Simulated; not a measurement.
# Mg2Ge, PBE: a self-consistent calculation at fixed positions

Program: an electronic-structure code (development build), plane waves with its own PAW datasets. The cell is a known structure type with other elements put in, then strained and with its atoms displaced. It was generated, and needn't be a real material.

## Input

Lengths are in Å, energies in eV and positions fractional. Keys for the starting density, mixing and convergence are left out.

```yaml
crystal:
  lattice:
    - [-0.006756, 3.197329, 3.20255]
    - [3.179073, 0.008904, 3.18689]
    - [3.191689, 3.194285, -0.003713]
  atoms:
    - { symbol: Mg, position: [0.223046, 0.287489, 0.245351] }
    - { symbol: Mg, position: [0.761684, 0.731268, 0.748417] }
    - { symbol: Ge, position: [0.9998, 0.999942, 0.010313] }
kpoints:
  mp_grid: { grid: [5, 5, 5], shift: [0.0, 0.0, 0.0] }
magnetization:
  spin_polarized: false
scf:
  occupations: { method: fermi_dirac }
  lower_state_search: "off"
hamiltonian:
  pseudopotentials: { kind: paw }
  xc: pbe
basis:
  ecutwfc: 420
```

## Result

- Free energy: -8143.2626 eV per cell, -2714.4209 eV per atom (its zero depends on the PAW datasets)
- Energy extrapolated to zero smearing: -8143.2575 eV per cell
- Valence electrons: 34
- k-points at the start of the run: 63
- Spin: not polarised

Electrons near each atom are the smooth valence density's integral over a sphere (radii in Å: Mg 1.40, Ge 1.40). The spheres may overlap, only waves up to 11 Å⁻¹ are summed, and the values aren't ionic charges.

| Atom | Electrons |
|---|---|
| Mg 1 | 8.95 |
| Mg 2 | 8.94 |
| Ge 3 | 13.11 |

Long-wave Fourier components of the smooth valence density, as its integral over the cell times exp(-iG·r), in electrons:

| h k l | d, Å | Re | Im |
|---|---|---|---|
| 1 0 0 | 3.696 | 12.8 | 0.10 |
| 0 0 1 | 3.691 | 11.0 | -0.71 |
| 1 1 1 | 3.685 | 11.6 | -0.69 |
| 0 1 0 | 3.672 | 8.16 | 0.17 |
| 1 1 0 | 3.196 | -4.40 | 0.18 |
| 1 0 1 | 3.191 | -4.28 | -1.62 |
| 0 1 1 | 3.189 | -4.23 | -0.09 |
| 1 0 -1 | 2.264 | 20.2 | 0.88 |
| 2 1 1 | 2.263 | 20.2 | 0.21 |
| 1 1 2 | 2.258 | 20.2 | -0.66 |
| 0 1 -1 | 2.254 | 19.9 | -0.44 |
| 1 -1 0 | 2.254 | 19.6 | 1.26 |
| 1 2 1 | 2.251 | 19.9 | -1.09 |
| 2 1 0 | 1.932 | 6.22 | 0.00 |

This state isn't known to be the ground state.
